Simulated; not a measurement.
# Cr2O2Cl2, r2SCAN: a self-consistent calculation at fixed positions

Program: an electronic-structure code (development build), plane waves with its own PAW datasets. The cell is a known structure type with other elements put in, then strained and with its atoms displaced. It was generated, and needn't be a real material.

## Input

Lengths are in Å, energies in eV and positions fractional. Keys for the starting density, mixing and convergence are left out.

```yaml
crystal:
  lattice:
    - [3.718216, -0.083212, 0.009489]
    - [-0.06962, 2.956593, 0.037232]
    - [0.020536, 0.096306, 7.905232]
  atoms:
    - { symbol: Cr, position: [0.283155, 0.271419, 0.103923], spin: 3.0 }
    - { symbol: Cr, position: [0.767452, 0.716964, 0.904825], spin: -3.0 }
    - { symbol: O, position: [0.22185, 0.822354, 0.981804] }
    - { symbol: O, position: [0.7367, 0.25409, 0.058734] }
    - { symbol: Cl, position: [0.256145, 0.755347, 0.337445] }
    - { symbol: Cl, position: [0.767766, 0.304939, 0.680901] }
kpoints:
  mp_grid: { grid: [5, 6, 3], shift: [0.0, 0.0, 0.5] }
magnetization:
  spin_polarized: true
scf:
  occupations: { method: fermi_dirac }
hamiltonian:
  pseudopotentials: { kind: paw }
  xc: r2scan
basis:
  ecutwfc: 500
```

## Result

- Free energy: -10073.7184 eV per cell, -1678.9531 eV per atom (its zero depends on the PAW datasets)
- Energy extrapolated to zero smearing: -10073.7182 eV per cell
- Valence electrons: 54
- k-points at the start of the run: 46
- Spin: collinear
- Total spin moment of the cell: about 0.0 μB

Electrons near each atom are the smooth valence density's integral over a sphere (radii in Å: Cr 1.40, O 0.95, Cl 1.28). The spheres may overlap, only waves up to 11 Å⁻¹ are summed, and the values aren't ionic charges. The spin moments are the program's own, from other spheres that don't overlap.

| Atom | Electrons | Spin moment, μB |
|---|---|---|
| Cr 1 | 15.32 | 1.97 |
| Cr 2 | 14.50 | -2.12 |
| O 3 | 6.04 | 0.02 |
| O 4 | 5.98 | 0.01 |
| Cl 5 | 6.30 | 0.03 |
| Cl 6 | 6.33 | -0.03 |

Long-wave Fourier components of the smooth valence density, as its integral over the cell times exp(-iG·r), in electrons:

| h k l | d, Å | Re | Im |
|---|---|---|---|
| 0 0 1 | 7.903 | 26.1 | -1.71 |
| 0 0 2 | 3.952 | 10.2 | -1.99 |
| 1 0 0 | 3.715 | -0.23 | 0.20 |
| 1 0 1 | 3.370 | -16.7 | 3.32 |
| 1 0 -1 | 3.354 | 15.9 | -2.00 |
| 0 1 0 | 2.954 | -2.36 | -0.38 |
| 0 1 1 | 2.790 | -7.11 | -1.53 |
| 0 1 -1 | 2.744 | 6.47 | 0.68 |
| 1 0 2 | 2.715 | -7.58 | 2.13 |
| 1 0 -2 | 2.699 | 7.87 | -3.24 |
| 0 0 3 | 2.634 | 6.28 | -2.87 |
| 0 1 2 | 2.395 | -20.6 | 2.29 |
| 1 -1 0 | 2.366 | 4.03 | -6.26 |
| 0 1 -2 | 2.338 | 22.3 | 1.00 |

This state isn't known to be the ground state.
